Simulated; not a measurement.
# GeF2N2H4, a composed functional: a self-consistent calculation at fixed positions

Program: an electronic-structure code (development build), plane waves with its own PAW datasets. The cell is a known structure type with other elements put in, then strained and with its atoms displaced. It was generated, and needn't be a real material.

## Input

Lengths are in Å, energies in eV and positions fractional. Keys for the starting density, mixing and convergence are left out.

```yaml
crystal:
  lattice:
    - [-0.038188, 3.260552, -0.012901]
    - [5.098989, -1.693123, -0.068223]
    - [1.364849, 0.003223, -4.600324]
  atoms:
    - { symbol: Ge, position: [0.972966, 0.00099, 0.98734] }
    - { symbol: F, position: [0.89945, 0.768861, 0.752754] }
    - { symbol: F, position: [0.140256, 0.245113, 0.239009] }
    - { symbol: "N", position: [0.580138, 0.209542, 0.774015] }
    - { symbol: "N", position: [0.388288, 0.78552, 0.231029] }
    - { symbol: H, position: [0.626556, 0.21876, 0.549215] }
    - { symbol: H, position: [0.391457, 0.78026, 0.444874] }
    - { symbol: H, position: [0.687741, 0.380653, 0.788575] }
    - { symbol: H, position: [0.324838, 0.579457, 0.23464] }
kpoints:
  mp_grid: { grid: [6, 4, 4], shift: [0.0, 0.0, 0.0] }
magnetization:
  spin_polarized: false
scf:
  occupations: { method: methfessel_paxton, width: 0.1029 }
  lower_state_search: "off"
hamiltonian:
  pseudopotentials: { kind: paw }
  xc: { exchange: { rpw86: 0.79, slater: 0.21 }, correlation: pbesol }
basis:
  ecutwfc: 420
```

## Result

- Free energy: -6758.7133 eV per cell, -750.9681 eV per atom (its zero depends on the PAW datasets)
- Energy extrapolated to zero smearing: -6758.7133 eV per cell
- Valence electrons: 42
- k-points at the start of the run: 52
- Spin: not polarised

Electrons near each atom are the smooth valence density's integral over a sphere (radii in Å: Ge 1.40, F 0.96, N 1.02, H 0.66). The spheres may overlap, only waves up to 11 Å⁻¹ are summed, and the values aren't ionic charges.

| Atom | Electrons |
|---|---|
| Ge 1 | 13.57 |
| F 2 | 6.70 |
| F 3 | 6.68 |
| N 4 | 5.40 |
| N 5 | 5.26 |
| H 6 | 0.84 |
| H 7 | 0.95 |
| H 8 | 1.23 |
| H 9 | 0.90 |

Long-wave Fourier components of the smooth valence density, as its integral over the cell times exp(-iG·r), in electrons:

| h k l | d, Å | Re | Im |
|---|---|---|---|
| 0 1 0 | 4.848 | 13.7 | -0.21 |
| 0 0 1 | 4.580 | 11.9 | 0.82 |
| 0 1 1 | 3.974 | 7.52 | 1.03 |
| 1 -1 0 | 3.114 | 11.3 | 0.66 |
| 1 0 0 | 3.066 | 10.4 | 0.13 |
| 0 1 -1 | 2.922 | 12.4 | -1.89 |
| 1 -1 -1 | 2.687 | -2.96 | 1.15 |
| 1 0 1 | 2.678 | -2.77 | 2.58 |
| 1 -1 1 | 2.476 | 19.9 | 1.74 |
| 0 2 1 | 2.469 | 8.74 | 0.57 |
| 1 0 -1 | 2.435 | 19.3 | 0.04 |
| 0 2 0 | 2.424 | -6.60 | 0.64 |
| 0 1 2 | 2.360 | 7.31 | 1.26 |
| 1 -2 0 | 2.325 | 5.89 | 1.65 |

This state isn't known to be the ground state.
